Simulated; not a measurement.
# Br2N2Hf2, PBE: a self-consistent calculation at fixed positions

Program: an electronic-structure code (development build), plane waves with its own PAW datasets. The cell is strained, with displaced atoms. It was generated, and needn't be a real material.

## Input

Lengths are in Å, energies in eV and positions fractional. Keys for the starting density, mixing and convergence are left out.

```yaml
crystal:
  lattice:
    - [4.046023, 0.035937, -0.00852]
    - [0.031086, 3.537932, -0.003748]
    - [-0.017892, -0.009098, 8.601062]
  atoms:
    - { symbol: Br, position: [0.253173, 0.257814, 0.331503] }
    - { symbol: Br, position: [0.752897, 0.750488, 0.663435] }
    - { symbol: "N", position: [0.250092, 0.252315, 0.956952] }
    - { symbol: "N", position: [0.747888, 0.744677, 0.049748] }
    - { symbol: Hf, position: [0.254287, 0.755909, 0.10917] }
    - { symbol: Hf, position: [0.75395, 0.233615, 0.898127] }
kpoints:
  mp_grid: { grid: [5, 5, 2], shift: [0.0, 0.0, 0.5] }
magnetization:
  spin_polarized: false
scf:
  occupations: { method: fermi_dirac, width: 0.0398 }
  lower_state_search: "off"
hamiltonian:
  pseudopotentials: { kind: paw }
  xc: pbe
basis:
  ecutwfc: 420
```

## Result

- Free energy: -37786.6304 eV per cell, -6297.7717 eV per atom (its zero depends on the PAW datasets)
- Energy extrapolated to zero smearing: -37786.6304 eV per cell
- Valence electrons: 76
- k-points at the start of the run: 25
- Spin: not polarised

Electrons near each atom are the smooth valence density's integral over a sphere (radii in Å: Br 1.40, N 1.02, Hf 1.40). The spheres may overlap, only waves up to 11 Å⁻¹ are summed, and the values aren't ionic charges.

| Atom | Electrons |
|---|---|
| Br 1 | 6.21 |
| Br 2 | 6.16 |
| N 3 | 5.07 |
| N 4 | 5.07 |
| Hf 5 | 24.34 |
| Hf 6 | 24.29 |

Long-wave Fourier components of the smooth valence density, as its integral over the cell times exp(-iG·r), in electrons:

| h k l | d, Å | Re | Im |
|---|---|---|---|
| 0 0 1 | 8.601 | 41.4 | -1.17 |
| 0 0 2 | 4.301 | 12.8 | -0.94 |
| 1 0 0 | 4.045 | -0.11 | -0.01 |
| 1 0 -1 | 3.667 | 28.1 | -0.38 |
| 1 0 1 | 3.655 | -28.2 | 1.14 |
| 0 1 0 | 3.538 | 2.32 | 0.09 |
| 0 1 -1 | 3.274 | -16.8 | -1.46 |
| 0 1 1 | 3.269 | 20.7 | 0.29 |
| 1 0 -2 | 2.953 | 24.7 | 0.72 |
| 1 0 2 | 2.941 | -24.7 | 2.32 |
| 0 0 3 | 2.867 | -3.98 | 0.92 |
| 0 1 -2 | 2.735 | -38.6 | -2.40 |
| 0 1 2 | 2.729 | 39.7 | -0.51 |
| 1 1 0 | 2.687 | 21.1 | 0.34 |

This state isn't known to be the ground state.
